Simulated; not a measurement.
# La2Pd2Sr2O6, a composed functional: a self-consistent calculation at fixed positions

Program: an electronic-structure code (development build), plane waves with its own PAW datasets. The cell is disordered. It was generated, and needn't be a real material.

## Input

Lengths are in Å, energies in eV and positions fractional. Keys for the starting density, mixing and convergence are left out.

```yaml
crystal:
  lattice:
    - [5.226409, 0.536494, -0.347099]
    - [0.598605, 5.309988, -0.166838]
    - [0.32779, -0.330039, 6.940029]
  atoms:
    - { symbol: La, position: [0.520777, 0.74441, 0.412507] }
    - { symbol: La, position: [0.818617, 0.200885, 0.5599] }
    - { symbol: Pd, position: [0.017343, 0.578906, 0.78539] }
    - { symbol: Pd, position: [0.337747, 0.13576, 0.716543] }
    - { symbol: Sr, position: [0.006433, 0.73769, 0.170046] }
    - { symbol: Sr, position: [0.291084, 0.174854, 0.116542] }
    - { symbol: O, position: [0.599149, 0.880593, 0.910511] }
    - { symbol: O, position: [0.619741, 0.629291, 0.751891] }
    - { symbol: O, position: [0.078102, 0.771556, 0.519637] }
    - { symbol: O, position: [0.729419, 0.148901, 0.210508] }
    - { symbol: O, position: [0.310182, 0.746037, 0.721025] }
    - { symbol: O, position: [0.215339, 0.469096, 0.526213] }
kpoints:
  mp_grid: { grid: [4, 4, 3], shift: [0.0, 0.5, 0.5] }
magnetization:
  spin_polarized: false
scf:
  occupations: { method: gaussian, width: 0.0459 }
  lower_state_search: "off"
hamiltonian:
  pseudopotentials: { kind: paw }
  xc: { exchange: slater, correlation: pbe }
basis:
  ecutwfc: 420
```

## Result

- Free energy: -35686.6379 eV per cell, -2973.8865 eV per atom (its zero depends on the PAW datasets)
- Energy extrapolated to zero smearing: -35686.6336 eV per cell
- Valence electrons: 114
- k-points at the start of the run: 24
- Spin: not polarised

Electrons near each atom are the smooth valence density's integral over a sphere (radii in Å: La 1.40, Pd 1.40, Sr 1.40, O 0.95). The spheres may overlap, only waves up to 11 Å⁻¹ are summed, and the values aren't ionic charges.

| Atom | Electrons |
|---|---|
| La 1 | 8.44 |
| La 2 | 8.38 |
| Pd 3 | 17.70 |
| Pd 4 | 17.51 |
| Sr 5 | 8.32 |
| Sr 6 | 8.24 |
| O 7 | 5.45 |
| O 8 | 5.54 |
| O 9 | 5.62 |
| O 10 | 5.50 |
| O 11 | 5.60 |
| O 12 | 5.53 |

Long-wave Fourier components of the smooth valence density, as its integral over the cell times exp(-iG·r), in electrons:

| h k l | d, Å | Re | Im |
|---|---|---|---|
| 0 0 1 | 6.937 | -11.3 | 28.3 |
| 0 1 0 | 5.209 | 0.27 | 9.54 |
| 1 0 0 | 5.143 | 3.24 | -14.9 |
| 0 1 -1 | 4.312 | 7.41 | 9.10 |
| 1 0 -1 | 4.148 | -12.6 | 3.80 |
| 1 1 0 | 4.126 | -22.0 | 8.77 |
| 1 0 1 | 4.115 | 13.4 | 3.48 |
| 0 1 1 | 4.033 | -0.33 | -9.29 |
| 1 1 -1 | 3.647 | -18.8 | 20.4 |
| 0 0 2 | 3.468 | -21.6 | -10.7 |
| 1 1 1 | 3.454 | -7.40 | -17.3 |
| 1 -1 0 | 3.323 | -13.7 | -8.29 |
| 1 -1 1 | 3.043 | 9.86 | -12.4 |
| 0 1 -2 | 2.984 | 16.5 | 7.53 |

This state isn't known to be the ground state.
